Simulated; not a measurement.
# S4Fe2, PBE: a self-consistent calculation at fixed positions

Program: an electronic-structure code (development build), plane waves with its own PAW datasets. The cell is a known structure type with other elements put in, then strained and with its atoms displaced. It was generated, and needn't be a real material.

## Input

Lengths are in Å, energies in eV and positions fractional. Keys for the starting density, mixing and convergence are left out.

```yaml
crystal:
  lattice:
    - [1.587962, 2.685709, -0.022261]
    - [-1.59564, 2.690142, 0.046398]
    - [-0.269374, 0.054675, 12.065684]
  atoms:
    - { symbol: S, position: [0.335737, 0.393006, 0.615766] }
    - { symbol: S, position: [0.6123, 0.685867, 0.11826] }
    - { symbol: S, position: [0.362889, 0.32688, 0.881846] }
    - { symbol: S, position: [0.638778, 0.673732, 0.366275] }
    - { symbol: Fe, position: [0.34961, 0.310955, 0.252461] }
    - { symbol: Fe, position: [0.632738, 0.732023, 0.740357] }
kpoints:
  mp_grid: { grid: [7, 7, 2], shift: [0.5, 0.5, 0.5] }
magnetization:
  spin_polarized: false
scf:
  occupations: { method: gaussian, width: 0.0181 }
  lower_state_search: "off"
hamiltonian:
  pseudopotentials: { kind: paw }
  xc: pbe
basis:
  ecutwfc: 420
```

## Result

- Free energy: -12569.1668 eV per cell, -2094.8611 eV per atom (its zero depends on the PAW datasets)
- Energy extrapolated to zero smearing: -12569.1656 eV per cell
- Valence electrons: 56
- k-points at the start of the run: 49
- Spin: not polarised

Electrons near each atom are the smooth valence density's integral over a sphere (radii in Å: S 1.32, Fe 1.40). The spheres may overlap, only waves up to 11 Å⁻¹ are summed, and the values aren't ionic charges.

| Atom | Electrons |
|---|---|
| S 1 | 5.23 |
| S 2 | 5.15 |
| S 3 | 5.09 |
| S 4 | 5.36 |
| Fe 5 | 16.05 |
| Fe 6 | 15.75 |

Long-wave Fourier components of the smooth valence density, as its integral over the cell times exp(-iG·r), in electrons:

| h k l | d, Å | Re | Im |
|---|---|---|---|
| 0 0 1 | 12.057 | -0.84 | -0.48 |
| 0 0 2 | 6.028 | -28.0 | -1.30 |
| 0 0 3 | 4.019 | 3.62 | 1.10 |
| 0 0 4 | 3.014 | 12.5 | 0.90 |
| 0 1 0 | 2.741 | -9.81 | 1.36 |
| 1 0 0 | 2.735 | -19.1 | -1.19 |
| 0 1 1 | 2.697 | -15.0 | 1.62 |
| 1 1 0 | 2.688 | -15.2 | 1.10 |
| 1 0 -1 | 2.686 | 12.3 | 0.20 |
| 0 1 -1 | 2.648 | 16.3 | -3.01 |
| 1 0 1 | 2.648 | -12.0 | -0.69 |
| 1 1 1 | 2.628 | 11.9 | -0.96 |
| 1 1 -1 | 2.619 | -11.3 | 1.08 |
| 0 1 2 | 2.536 | 6.78 | -0.42 |

This state isn't known to be the ground state.
